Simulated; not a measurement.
# N2Zr2I2, r2SCAN: a self-consistent calculation at fixed positions

Program: an electronic-structure code (development build), plane waves with its own PAW datasets. The cell is a known structure type with other elements put in, at an estimated volume. It was generated, and needn't be a real material.

## Input

Lengths are in Å, energies in eV and positions fractional. Keys for the starting density, mixing and convergence are left out.

```yaml
crystal:
  lattice:
    - [3.955033, 0.0, 0.0]
    - [0.0, 3.527516, 0.0]
    - [0.0, 0.0, 8.986886]
  atoms:
    - { symbol: "N", position: [0.0, 0.0, 0.97] }
    - { symbol: "N", position: [0.5, 0.5, 0.03] }
    - { symbol: Zr, position: [0.0, 0.5, 0.08] }
    - { symbol: Zr, position: [0.5, 0.0, 0.92] }
    - { symbol: I, position: [0.0, 0.0, 0.315] }
    - { symbol: I, position: [0.5, 0.5, 0.685] }
kpoints:
  mp_grid: { grid: [5, 5, 2], shift: [0.0, 0.0, 0.0] }
magnetization:
  spin_polarized: false
scf:
  occupations: { method: fermi_dirac }
  lower_state_search: "off"
hamiltonian:
  pseudopotentials: { kind: paw }
  xc: r2scan
basis:
  ecutwfc: 500
```

## Result

- Free energy: -24223.2578 eV per cell, -4037.2096 eV per atom (its zero depends on the PAW datasets)
- Energy extrapolated to zero smearing: -24223.2572 eV per cell
- Valence electrons: 68
- k-points at the start of the run: 18
- Spin: not polarised

Electrons near each atom are the smooth valence density's integral over a sphere (radii in Å: N 1.02, Zr 1.40, I 1.40). The spheres may overlap, only waves up to 11 Å⁻¹ are summed, and the values aren't ionic charges.

| Atom | Electrons |
|---|---|
| N 1 | 5.31 |
| N 2 | 5.31 |
| Zr 3 | 10.91 |
| Zr 4 | 10.91 |
| I 5 | 15.28 |
| I 6 | 15.28 |

Long-wave Fourier components of the smooth valence density, as its integral over the cell times exp(-iG·r), in electrons:

| h k l | d, Å | Re | Im |
|---|---|---|---|
| 0 0 1 | 8.987 | 15.9 | 0.00 |
| 0 0 2 | 4.493 | -1.06 | 0.00 |
| 1 0 1 | 3.620 | 0.00 | -26.8 |
| 1 0 -1 | 3.620 | 0.00 | 26.8 |
| 0 1 1 | 3.284 | 0.00 | -12.4 |
| 0 1 -1 | 3.284 | 0.00 | 12.4 |
| 0 0 3 | 2.996 | 25.8 | 0.00 |
| 1 0 2 | 2.969 | 0.00 | 7.21 |
| 1 0 -2 | 2.969 | 0.00 | -7.21 |
| 0 1 2 | 2.775 | 0.00 | 25.3 |
| 0 1 -2 | 2.775 | 0.00 | -25.3 |
| 1 1 0 | 2.633 | 14.2 | 0.00 |
| 1 -1 0 | 2.633 | 14.2 | 0.00 |
| 1 1 1 | 2.526 | -9.16 | 0.00 |

This state isn't known to be the ground state.
